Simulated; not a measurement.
# Cs2H2, r2SCAN: a self-consistent calculation at fixed positions

Program: an electronic-structure code (development build), plane waves with its own PAW datasets. The cell is strained, with displaced atoms. It was generated, and needn't be a real material.

## Input

Lengths are in Å, energies in eV and positions fractional. Keys for the starting density, mixing and convergence are left out.

```yaml
crystal:
  lattice:
    - [-3.257646, -0.08655, 3.249493]
    - [3.311381, 0.01961, 3.303228]
    - [0.10616, 6.378455, -0.06694]
  atoms:
    - { symbol: Cs, position: [0.041518, 0.003149, 0.018446] }
    - { symbol: Cs, position: [0.567262, 0.474723, 0.479932] }
    - { symbol: H, position: [0.985735, 0.051894, 0.495739] }
    - { symbol: H, position: [0.58624, 0.447646, 0.016677] }
kpoints:
  mp_grid: { grid: [4, 4, 3], shift: [0.5, 0.5, 0.5] }
magnetization:
  spin_polarized: false
scf:
  occupations: { method: fermi_dirac, width: 0.0135 }
  lower_state_search: "off"
hamiltonian:
  pseudopotentials: { kind: paw }
  xc: r2scan
basis:
  ecutwfc: 500
```

## Result

- Free energy: -11404.6210 eV per cell, -2851.1552 eV per atom (its zero depends on the PAW datasets)
- Energy extrapolated to zero smearing: -11404.6210 eV per cell
- Valence electrons: 20
- k-points at the start of the run: 24
- Spin: not polarised

Electrons near each atom are the smooth valence density's integral over a sphere (radii in Å: Cs 1.40, H 0.66). The spheres may overlap, only waves up to 11 Å⁻¹ are summed, and the values aren't ionic charges.

| Atom | Electrons |
|---|---|
| Cs 1 | 6.68 |
| Cs 2 | 6.69 |
| H 3 | 0.60 |
| H 4 | 0.60 |

Long-wave Fourier components of the smooth valence density, as its integral over the cell times exp(-iG·r), in electrons:

| h k l | d, Å | Re | Im |
|---|---|---|---|
| 0 0 1 | 6.375 | 0.00 | -1.76 |
| 0 1 0 | 4.677 | 0.07 | -1.68 |
| 1 0 0 | 4.599 | 0.44 | 1.48 |
| 1 0 -1 | 3.799 | 6.11 | -2.53 |
| 0 1 1 | 3.786 | 6.51 | 0.70 |
| 0 1 -1 | 3.756 | 6.71 | 0.48 |
| 1 0 1 | 3.664 | 6.08 | -2.26 |
| 1 -1 0 | 3.283 | 7.96 | -3.16 |
| 1 1 0 | 3.276 | 8.68 | -2.33 |
| 0 0 2 | 3.187 | 8.41 | -0.07 |
| 1 -1 -1 | 2.959 | 0.48 | 0.61 |
| 1 1 -1 | 2.939 | 0.20 | 0.74 |
| 1 1 1 | 2.889 | -0.21 | -0.77 |
| 1 -1 1 | 2.880 | -0.19 | -0.78 |

This state isn't known to be the ground state.
